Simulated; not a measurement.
# In2Cd2Te4, r2SCAN: a self-consistent calculation at fixed positions

Program: an electronic-structure code (development build), plane waves with its own PAW datasets. The cell is a known structure type with other elements put in, then strained and with its atoms displaced. It was generated, and needn't be a real material.

## Input

Lengths are in Å, energies in eV and positions fractional. Keys for the starting density, mixing and convergence are left out.

```yaml
crystal:
  lattice:
    - [0.013495, 6.554571, 0.058873]
    - [6.534162, 0.013495, -0.0684]
    - [3.338089, 3.228723, -6.06912]
  atoms:
    - { symbol: In, position: [0.471249, 0.46681, 0.051485] }
    - { symbol: In, position: [0.233501, 0.765668, 0.536206] }
    - { symbol: Cd, position: [0.990974, 0.972806, 0.987056] }
    - { symbol: Cd, position: [0.795417, 0.248297, 0.465676] }
    - { symbol: Te, position: [0.411009, 0.408796, 0.705033] }
    - { symbol: Te, position: [0.605495, 0.147993, 0.267498] }
    - { symbol: Te, position: [0.876281, 0.893097, 0.755425] }
    - { symbol: Te, position: [0.158206, 0.640757, 0.253437] }
kpoints:
  mp_grid: { grid: [3, 3, 3], shift: [0.0, 0.0, 0.0] }
magnetization:
  spin_polarized: false
scf:
  occupations: { method: fermi_dirac }
  lower_state_search: "off"
hamiltonian:
  pseudopotentials: { kind: paw }
  xc: r2scan
basis:
  ecutwfc: 500
```

## Result

- Free energy: -55738.8887 eV per cell, -6967.3611 eV per atom (its zero depends on the PAW datasets)
- Energy extrapolated to zero smearing: -55738.8197 eV per cell
- Valence electrons: 130
- k-points at the start of the run: 14
- Spin: not polarised

Electrons near each atom are the smooth valence density's integral over a sphere (radii in Å: In 1.40, Cd 1.40, Te 1.40). The spheres may overlap, only waves up to 11 Å⁻¹ are summed, and the values aren't ionic charges.

| Atom | Electrons |
|---|---|
| In 1 | 11.65 |
| In 2 | 11.62 |
| Cd 3 | 18.80 |
| Cd 4 | 18.85 |
| Te 5 | 14.17 |
| Te 6 | 14.36 |
| Te 7 | 14.38 |
| Te 8 | 14.24 |

Long-wave Fourier components of the smooth valence density, as its integral over the cell times exp(-iG·r), in electrons:

| h k l | d, Å | Re | Im |
|---|---|---|---|
| 0 0 1 | 6.063 | -5.13 | -3.81 |
| 1 0 0 | 5.810 | 7.83 | 4.40 |
| 0 1 1 | 5.803 | 0.04 | 16.0 |
| 1 0 1 | 5.722 | 5.72 | 0.62 |
| 0 1 0 | 5.701 | 6.66 | -5.40 |
| 1 1 1 | 4.637 | -1.06 | 7.09 |
| 1 -1 0 | 4.617 | 1.30 | -0.09 |
| 1 -1 -1 | 3.723 | 46.1 | -47.1 |
| 1 1 2 | 3.687 | 38.2 | -40.7 |
| 1 1 0 | 3.679 | 55.7 | 45.1 |
| 1 -1 1 | 3.625 | 42.8 | 38.1 |
| 0 1 2 | 3.470 | 14.6 | 7.10 |
| 1 0 -1 | 3.468 | 5.41 | -9.46 |
| 1 0 2 | 3.413 | -0.36 | 16.9 |

This state isn't known to be the ground state.
